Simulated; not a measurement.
# C2Tb, PBE: a self-consistent calculation at fixed positions

Program: an electronic-structure code (development build), plane waves with its own PAW datasets. The cell matches entry 1528324 of the Crystallography Open Database, at 1.040 times its volume per atom.

## Input

Lengths are in Å, energies in eV and positions fractional. Keys for the starting density, mixing and convergence are left out.

```yaml
crystal:
  lattice:
    - [0.0, 3.726366, 0.0]
    - [3.726366, 0.0, 0.0]
    - [1.863183, 1.863183, -3.143804]
  atoms:
    - { symbol: C, position: [0.396, 0.396, 0.208] }
    - { symbol: C, position: [0.604, 0.604, 0.792] }
    - { symbol: Tb, position: [0.0, 0.0, 0.0] }
kpoints:
  mp_grid: { grid: [6, 6, 6], shift: [0.0, 0.0, 0.0] }
magnetization:
  spin_polarized: false
scf:
  occupations: { method: fermi_dirac }
  lower_state_search: "off"
hamiltonian:
  pseudopotentials: { kind: paw }
  xc: pbe
basis:
  ecutwfc: 420
```

## Result

- Free energy: -10441.1246 eV per cell, -3480.3749 eV per atom (its zero depends on the PAW datasets)
- Energy extrapolated to zero smearing: -10440.7471 eV per cell
- Valence electrons: 27
- k-points at the start of the run: 30
- Spin: not polarised

Electrons near each atom are the smooth valence density's integral over a sphere (radii in Å: C 1.06, Tb 1.40). The spheres may overlap, only waves up to 11 Å⁻¹ are summed, and the values aren't ionic charges.

| Atom | Electrons |
|---|---|
| C 1 | 4.18 |
| C 2 | 4.18 |
| Tb 3 | 16.87 |

Long-wave Fourier components of the smooth valence density, as its integral over the cell times exp(-iG·r), in electrons:

| h k l | d, Å | Re | Im |
|---|---|---|---|
| 0 1 0 | 3.206 | 8.21 | 0.00 |
| 0 1 1 | 3.206 | 8.21 | 0.00 |
| 1 0 0 | 3.206 | 8.21 | 0.00 |
| 1 0 1 | 3.206 | 8.21 | 0.00 |
| 0 0 1 | 3.144 | 13.1 | 0.00 |
| 1 1 1 | 2.635 | 14.6 | 0.00 |
| 1 -1 0 | 2.635 | 14.6 | 0.00 |
| 1 1 0 | 2.019 | 8.44 | 0.00 |
| 1 1 2 | 2.019 | 8.44 | 0.00 |
| 1 -1 1 | 2.019 | 8.44 | 0.00 |
| 1 -1 -1 | 2.019 | 8.44 | 0.00 |
| 0 2 1 | 1.863 | 9.03 | 0.00 |
| 2 0 1 | 1.863 | 9.03 | 0.00 |
| 0 1 2 | 1.827 | 7.37 | 0.00 |

This state isn't known to be the ground state.
